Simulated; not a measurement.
# CdAu3, r2SCAN: a self-consistent calculation at fixed positions

Program: an electronic-structure code (development build), plane waves with its own PAW datasets. The cell is a known structure type with other elements put in, then strained and with its atoms displaced. It was generated, and needn't be a real material.

## Input

Lengths are in Å, energies in eV and positions fractional. Keys for the starting density, mixing and convergence are left out.

```yaml
crystal:
  lattice:
    - [4.283622, 0.020586, -0.035437]
    - [0.020586, 4.165133, 0.011972]
    - [-0.035437, 0.011972, 4.162866]
  atoms:
    - { symbol: Cd, position: [0.048983, 0.960059, 0.005355] }
    - { symbol: Au, position: [0.995189, 0.481557, 0.542192] }
    - { symbol: Au, position: [0.513417, 0.03047, 0.506033] }
    - { symbol: Au, position: [0.511689, 0.420832, 0.997087] }
kpoints:
  mp_grid: { grid: [4, 4, 4], shift: [0.5, 0.0, 0.5] }
magnetization:
  spin_polarized: false
scf:
  occupations: { method: fermi_dirac, width: 0.027 }
  lower_state_search: "off"
hamiltonian:
  pseudopotentials: { kind: paw }
  xc: r2scan
basis:
  ecutwfc: 500
```

## Result

- Free energy: -47758.8133 eV per cell, -11939.7033 eV per atom (its zero depends on the PAW datasets)
- Energy extrapolated to zero smearing: -47758.8114 eV per cell
- Valence electrons: 77
- k-points at the start of the run: 32
- Spin: not polarised

Electrons near each atom are the smooth valence density's integral over a sphere (radii in Å: Cd 1.40, Au 1.40). The spheres may overlap, only waves up to 11 Å⁻¹ are summed, and the values aren't ionic charges.

| Atom | Electrons |
|---|---|
| Cd 1 | 18.76 |
| Au 2 | 17.85 |
| Au 3 | 17.91 |
| Au 4 | 17.93 |

Long-wave Fourier components of the smooth valence density, as the integral over the cell of the density times exp(-iG·r), in electrons:

| h k l | d, Å | Re | Im |
|---|---|---|---|
| 1 0 0 | 4.283 | 0.65 | -2.12 |
| 0 1 0 | 4.165 | 2.43 | -7.51 |
| 0 0 1 | 4.162 | 1.85 | 4.12 |
| 1 0 -1 | 3.010 | 1.75 | -6.57 |
| 1 1 0 | 3.001 | 1.20 | 5.57 |
| 1 -1 0 | 2.971 | -2.06 | -13.6 |
| 1 0 1 | 2.960 | 1.21 | -2.53 |
| 0 1 1 | 2.953 | 3.10 | -1.97 |
| 0 1 -1 | 2.936 | 1.82 | 4.44 |
| 1 1 -1 | 2.443 | 37.9 | 5.02 |
| 1 -1 -1 | 2.437 | 36.3 | -7.91 |
| 1 1 1 | 2.425 | 37.9 | -1.02 |
| 1 -1 1 | 2.400 | 35.1 | -13.7 |
| 2 0 0 | 2.142 | 31.6 | -7.79 |

This state isn't known to be the ground state.
